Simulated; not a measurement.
# Ti5Se8Tl, a composed functional: a self-consistent calculation at fixed positions

Program: an electronic-structure code (development build), plane waves with its own PAW datasets. The cell matches entry 1536709 of the Crystallography Open Database, at 1.042 times its volume per atom.

## Input

Lengths are in Å, energies in eV and positions fractional. Keys for the starting density, mixing and convergence are left out.

```yaml
crystal:
  lattice:
    - [0.0, 3.633452, 0.0]
    - [9.517608, -1.816726, 0.0]
    - [2.254152, 0.0, -8.954329]
  atoms:
    - { symbol: Ti, position: [0.154, 0.308, 0.5061] }
    - { symbol: Ti, position: [0.846, 0.692, 0.4939] }
    - { symbol: Ti, position: [0.7919, 0.5838, 0.849] }
    - { symbol: Ti, position: [0.2081, 0.4162, 0.151] }
    - { symbol: Se, position: [0.6606, 0.3212, 0.9993] }
    - { symbol: Se, position: [0.3394, 0.6788, 0.0007] }
    - { symbol: Se, position: [0.9268, 0.8536, 0.6767] }
    - { symbol: Se, position: [0.0732, 0.1464, 0.3233] }
    - { symbol: Ti, position: [0.5, 0.0, 0.5] }
    - { symbol: Se, position: [0.2584, 0.5168, 0.6618] }
    - { symbol: Se, position: [0.7416, 0.4832, 0.3382] }
    - { symbol: Se, position: [0.586, 0.172, 0.6838] }
    - { symbol: Se, position: [0.414, 0.828, 0.3162] }
    - { symbol: Tl, position: [0.0, 0.0, 0.0] }
kpoints:
  mp_grid: { grid: [5, 2, 2], shift: [0.5, 0.5, 0.0] }
magnetization:
  spin_polarized: false
scf:
  occupations: { method: fermi_dirac }
  lower_state_search: "off"
hamiltonian:
  pseudopotentials: { kind: paw }
  xc: { exchange: { b88: 0.12, slater: 0.88 }, correlation: pbe }
basis:
  ecutwfc: 420
```

## Result

- Free energy: -66192.2998 eV per cell, -4728.0214 eV per atom (its zero depends on the PAW datasets)
- Energy extrapolated to zero smearing: -66192.1248 eV per cell
- Valence electrons: 201
- k-points at the start of the run: 10
- Spin: not polarised

Electrons near each atom are the smooth valence density's integral over a sphere (radii in Å: Ti 1.40, Se 1.40, Tl 1.40). The spheres may overlap, only waves up to 11 Å⁻¹ are summed, and the values aren't ionic charges.

| Atom | Electrons |
|---|---|
| Ti 1 | 10.88 |
| Ti 2 | 10.88 |
| Ti 3 | 10.88 |
| Ti 4 | 10.88 |
| Se 5 | 15.01 |
| Se 6 | 15.01 |
| Se 7 | 15.05 |
| Se 8 | 15.05 |
| Ti 9 | 10.91 |
| Se 10 | 15.07 |
| Se 11 | 15.07 |
| Se 12 | 15.00 |
| Se 13 | 15.00 |
| Tl 14 | 11.07 |

Long-wave Fourier components of the smooth valence density, as its integral over the cell times exp(-iG·r), in electrons:

| h k l | d, Å | Re | Im |
|---|---|---|---|
| 0 1 0 | 9.230 | -14.9 | 0.00 |
| 0 0 1 | 8.954 | -19.9 | 0.00 |
| 0 1 1 | 7.392 | -21.3 | 0.00 |
| 0 1 -1 | 5.762 | -5.86 | 0.00 |
| 0 2 0 | 4.615 | 1.53 | 0.00 |
| 0 2 1 | 4.583 | 12.9 | 0.00 |
| 0 1 2 | 4.481 | -8.50 | 0.00 |
| 0 0 2 | 4.477 | 12.0 | 0.00 |
| 0 2 -1 | 3.747 | -15.3 | 0.00 |
| 0 2 2 | 3.696 | 2.26 | 0.00 |
| 0 1 -2 | 3.690 | 5.93 | 0.00 |
| 1 0 0 | 3.565 | 0.23 | 0.00 |
| 1 -1 0 | 3.565 | 0.23 | 0.00 |
| 1 0 1 | 3.367 | -16.3 | 0.00 |

This state isn't known to be the ground state.
